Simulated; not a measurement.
# O4Ho4Se2, PBE: a self-consistent calculation at fixed positions

Program: an electronic-structure code (development build), plane waves with its own PAW datasets. The cell is strained, with displaced atoms. It was generated, and needn't be a real material.

## Input

Lengths are in Å, energies in eV and positions fractional. Keys for the starting density, mixing and convergence are left out.

```yaml
crystal:
  lattice:
    - [5.652647, 3.451126, 0.007989]
    - [-1.826113, 3.35049, -0.105164]
    - [3.83993, -0.107445, 6.542197]
  atoms:
    - { symbol: O, position: [0.303785, 0.356108, 0.69076] }
    - { symbol: O, position: [0.855198, 0.842924, 0.636453] }
    - { symbol: O, position: [0.172339, 0.138821, 0.392208] }
    - { symbol: O, position: [0.634012, 0.655158, 0.3426] }
    - { symbol: Ho, position: [0.976029, 0.646696, 0.326151] }
    - { symbol: Ho, position: [0.537144, 0.096496, 0.261326] }
    - { symbol: Ho, position: [0.439986, 0.843708, 0.735544] }
    - { symbol: Ho, position: [0.9857, 0.364535, 0.727103] }
    - { symbol: Se, position: [0.03449, 0.950099, 0.959042] }
    - { symbol: Se, position: [0.508744, 0.567918, 0.010553] }
kpoints:
  mp_grid: { grid: [3, 5, 3], shift: [0.0, 0.0, 0.5] }
magnetization:
  spin_polarized: false
scf:
  occupations: { method: fermi_dirac }
  lower_state_search: "off"
hamiltonian:
  pseudopotentials: { kind: paw }
  xc: pbe
basis:
  ecutwfc: 420
```

## Result

- Free energy: -58488.9881 eV per cell, -5848.8988 eV per atom (its zero depends on the PAW datasets)
- Energy extrapolated to zero smearing: -58487.8275 eV per cell
- Valence electrons: 140
- k-points at the start of the run: 23
- Spin: not polarised

Electrons near each atom are the smooth valence density's integral over a sphere (radii in Å: O 0.95, Ho 1.40, Se 1.40). The spheres may overlap, only waves up to 11 Å⁻¹ are summed, and the values aren't ionic charges.

| Atom | Electrons |
|---|---|
| O 1 | 5.75 |
| O 2 | 5.71 |
| O 3 | 5.67 |
| O 4 | 5.71 |
| Ho 5 | 19.15 |
| Ho 6 | 19.29 |
| Ho 7 | 19.23 |
| Ho 8 | 19.41 |
| Se 9 | 15.38 |
| Se 10 | 15.28 |

Long-wave Fourier components of the smooth valence density, as its integral over the cell times exp(-iG·r), in electrons:

| h k l | d, Å | Re | Im |
|---|---|---|---|
| 0 0 1 | 6.478 | 1.12 | 5.94 |
| 1 0 1 | 5.902 | 4.04 | 6.96 |
| 1 0 0 | 5.881 | 1.66 | -2.09 |
| 0 1 -1 | 3.709 | 0.73 | 6.25 |
| 1 0 2 | 3.624 | 6.34 | 11.5 |
| 1 0 -1 | 3.609 | -21.0 | -10.5 |
| 0 1 0 | 3.598 | 2.31 | 14.1 |
| 1 1 0 | 3.372 | -17.1 | -9.95 |
| 2 0 1 | 3.307 | -10.8 | -8.04 |
| 0 0 2 | 3.239 | -33.7 | 12.3 |
| 1 -1 1 | 3.231 | -17.7 | 2.77 |
| 1 1 -1 | 3.051 | 1.78 | -12.8 |
| 1 -1 2 | 2.951 | 68.4 | -4.96 |
| 2 0 2 | 2.951 | -3.88 | -3.92 |

This state isn't known to be the ground state.
